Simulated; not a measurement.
# O12H6Zr2Mg2Na2B2, r2SCAN: a self-consistent calculation at fixed positions

Program: an electronic-structure code (development build), plane waves with its own PAW datasets. The cell is a stack of two films. It was generated, and needn't be a real material.

## Input

Lengths are in Å, energies in eV and positions fractional. Keys for the starting density, mixing and convergence are left out.

```yaml
crystal:
  lattice:
    - [5.588659, -0.051814, -0.076274]
    - [2.749177, 4.825976, 0.045372]
    - [-0.127328, 0.159981, 9.232207]
  atoms:
    - { symbol: O, position: [0.026159, 0.964275, 0.118581] }
    - { symbol: O, position: [0.723974, 0.342294, 0.321037] }
    - { symbol: O, position: [0.324377, 0.439291, 0.106716] }
    - { symbol: O, position: [0.241836, 0.102599, 0.311603] }
    - { symbol: O, position: [0.512736, 0.745329, 0.104339] }
    - { symbol: O, position: [0.910972, 0.665267, 0.326363] }
    - { symbol: H, position: [0.91097, 0.931326, 0.103065] }
    - { symbol: H, position: [0.7528, 0.195204, 0.334229] }
    - { symbol: H, position: [0.502188, 0.301676, 0.112586] }
    - { symbol: H, position: [0.361426, 0.191996, 0.317693] }
    - { symbol: H, position: [0.483846, 0.917866, 0.110013] }
    - { symbol: H, position: [0.760543, 0.815078, 0.321101] }
    - { symbol: Zr, position: [0.955615, 0.388492, 0.110571] }
    - { symbol: Zr, position: [0.27878, 0.732559, 0.323561] }
    - { symbol: Mg, position: [0.590602, 0.621189, 0.632988] }
    - { symbol: Mg, position: [0.661921, 0.605513, 0.880726] }
    - { symbol: Na, position: [0.835293, 0.953182, 0.510967] }
    - { symbol: Na, position: [0.30204, 0.289744, 0.770437] }
    - { symbol: O, position: [0.324638, 0.460214, 0.535337] }
    - { symbol: O, position: [0.873215, 0.443278, 0.48992] }
    - { symbol: O, position: [0.805566, 0.776673, 0.751408] }
    - { symbol: O, position: [0.259811, 0.806691, 0.780359] }
    - { symbol: O, position: [0.357499, 0.995657, 0.507054] }
    - { symbol: O, position: [0.808346, 0.264921, 0.750218] }
    - { symbol: B, position: [0.199196, 0.30587, 0.517723] }
    - { symbol: B, position: [0.961603, 0.939223, 0.756868] }
kpoints:
  mp_grid: { grid: [4, 4, 2], shift: [0.0, 0.0, 0.0] }
magnetization:
  spin_polarized: false
scf:
  occupations: { method: fermi_dirac }
  lower_state_search: "off"
hamiltonian:
  pseudopotentials: { kind: paw }
  xc: r2scan
basis:
  ecutwfc: 500
```

## Result

- Free energy: -22453.6621 eV per cell, -863.6024 eV per atom (its zero depends on the PAW datasets)
- Energy extrapolated to zero smearing: -22453.6041 eV per cell
- Valence electrons: 146
- k-points at the start of the run: 20
- Spin: not polarised

Electrons near each atom are the smooth valence density's integral over a sphere (radii in Å: O 0.95, H 0.66, Zr 1.40, Mg 1.40, Na 1.40, B 1.15). The spheres may overlap, only waves up to 11 Å⁻¹ are summed, and the values aren't ionic charges.

| Atom | Electrons |
|---|---|
| O 1 | 6.11 |
| O 2 | 6.08 |
| O 3 | 5.91 |
| O 4 | 5.96 |
| O 5 | 5.94 |
| O 6 | 6.00 |
| H 7 | 1.80 |
| H 8 | 1.82 |
| H 9 | 1.22 |
| H 10 | 0.96 |
| H 11 | 1.28 |
| H 12 | 1.45 |
| Zr 13 | 9.95 |
| Zr 14 | 9.97 |
| Mg 15 | 9.69 |
| Mg 16 | 9.65 |
| Na 17 | 8.46 |
| Na 18 | 8.26 |
| O 19 | 5.90 |
| O 20 | 5.75 |
| O 21 | 5.81 |
| O 22 | 5.80 |
| O 23 | 5.83 |
| O 24 | 5.75 |
| B 25 | 4.28 |
| B 26 | 3.75 |

Long-wave Fourier components of the smooth valence density, as its integral over the cell times exp(-iG·r), in electrons:

| h k l | d, Å | Re | Im |
|---|---|---|---|
| 0 0 1 | 9.226 | -15.2 | -3.60 |
| 1 0 0 | 4.879 | 1.29 | 1.94 |
| 0 1 0 | 4.849 | -16.0 | 10.2 |
| 1 1 0 | 4.804 | 2.83 | -19.8 |
| 0 0 2 | 4.613 | -11.9 | -4.92 |
| 1 0 -1 | 4.387 | 11.6 | 10.8 |
| 0 1 1 | 4.354 | -8.23 | -2.75 |
| 1 1 -1 | 4.272 | 1.91 | -2.84 |
| 1 1 1 | 4.250 | 0.36 | -10.5 |
| 1 0 1 | 4.242 | -9.51 | -11.0 |
| 0 1 -1 | 4.233 | -3.05 | 2.70 |
| 1 0 -2 | 3.422 | 0.80 | 2.90 |
| 0 1 2 | 3.401 | -3.49 | 1.05 |
| 1 1 -2 | 3.338 | -6.56 | 2.88 |

This state isn't known to be the ground state.
